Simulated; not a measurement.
# O8Ce2Cr2, r2SCAN: a self-consistent calculation at fixed positions

Program: an electronic-structure code (development build), plane waves with its own PAW datasets. The cell is a known structure type with other elements put in, then strained and with its atoms displaced. It was generated, and needn't be a real material.

## Input

Lengths are in Å, energies in eV and positions fractional. Keys for the starting density, mixing and convergence are left out.

```yaml
crystal:
  lattice:
    - [-3.697051, 3.635859, 3.24284]
    - [3.648721, -3.656755, 3.211248]
    - [3.66428, 3.623713, -3.266556]
  atoms:
    - { symbol: O, position: [0.801296, 0.340912, 0.068708] }
    - { symbol: O, position: [0.778484, 0.719307, 0.427465] }
    - { symbol: O, position: [0.208926, 0.267678, 0.557027] }
    - { symbol: O, position: [0.225225, 0.640221, 0.956677] }
    - { symbol: Ce, position: [0.100043, 0.858525, 0.23676] }
    - { symbol: Ce, position: [0.854456, 0.114517, 0.74961] }
    - { symbol: O, position: [0.627221, 0.196611, 0.451012] }
    - { symbol: O, position: [0.252662, 0.193982, 0.04534] }
    - { symbol: O, position: [0.361413, 0.811969, 0.544537] }
    - { symbol: O, position: [0.740153, 0.793377, 0.94147] }
    - { symbol: Cr, position: [0.618003, 0.357717, 0.246361] }
    - { symbol: Cr, position: [0.386928, 0.632655, 0.77835] }
kpoints:
  mp_grid: { grid: [4, 4, 4], shift: [0.5, 0.5, 0.0] }
magnetization:
  spin_polarized: false
scf:
  occupations: { method: methfessel_paxton, width: 0.1221 }
  lower_state_search: standard
hamiltonian:
  pseudopotentials: { kind: paw }
  xc: r2scan
basis:
  ecutwfc: 500
```

## Result

- Free energy: -24503.9432 eV per cell, -2041.9953 eV per atom (its zero depends on the PAW datasets)
- Energy extrapolated to zero smearing: -24503.9433 eV per cell
- Valence electrons: 100
- k-points at the start of the run: 32
- Spin: not polarised

Electrons near each atom are the smooth valence density's integral over a sphere (radii in Å: O 0.95, Ce 1.40, Cr 1.40). The spheres may overlap, only waves up to 11 Å⁻¹ are summed, and the values aren't ionic charges.

| Atom | Electrons |
|---|---|
| O 1 | 5.72 |
| O 2 | 5.69 |
| O 3 | 5.65 |
| O 4 | 5.75 |
| Ce 5 | 9.32 |
| Ce 6 | 9.32 |
| O 7 | 5.70 |
| O 8 | 5.68 |
| O 9 | 5.64 |
| O 10 | 5.79 |
| Cr 11 | 14.98 |
| Cr 12 | 15.07 |

Long-wave Fourier components of the smooth valence density, as its integral over the cell times exp(-iG·r), in electrons:

| h k l | d, Å | Re | Im |
|---|---|---|---|
| 1 -1 0 | 5.175 | -0.22 | 0.64 |
| 0 0 1 | 5.128 | 2.97 | -1.19 |
| 1 0 -1 | 4.875 | -5.38 | 0.27 |
| 0 1 -1 | 4.839 | 5.00 | 0.78 |
| 1 0 0 | 4.807 | -8.93 | 1.38 |
| 0 1 0 | 4.803 | -4.97 | 0.01 |
| 1 -1 -1 | 3.656 | 37.7 | 1.54 |
| 1 -1 1 | 3.630 | -35.9 | 3.79 |
| 1 1 -1 | 3.227 | 1.61 | 0.55 |
| 2 -1 -1 | 2.935 | -16.3 | -0.33 |
| 1 0 -2 | 2.925 | 12.5 | 0.18 |
| 2 -1 0 | 2.913 | 17.0 | -1.32 |
| 1 -2 1 | 2.911 | 17.5 | -3.99 |
| 0 1 -2 | 2.910 | 18.8 | 2.27 |

This state isn't known to be the ground state.
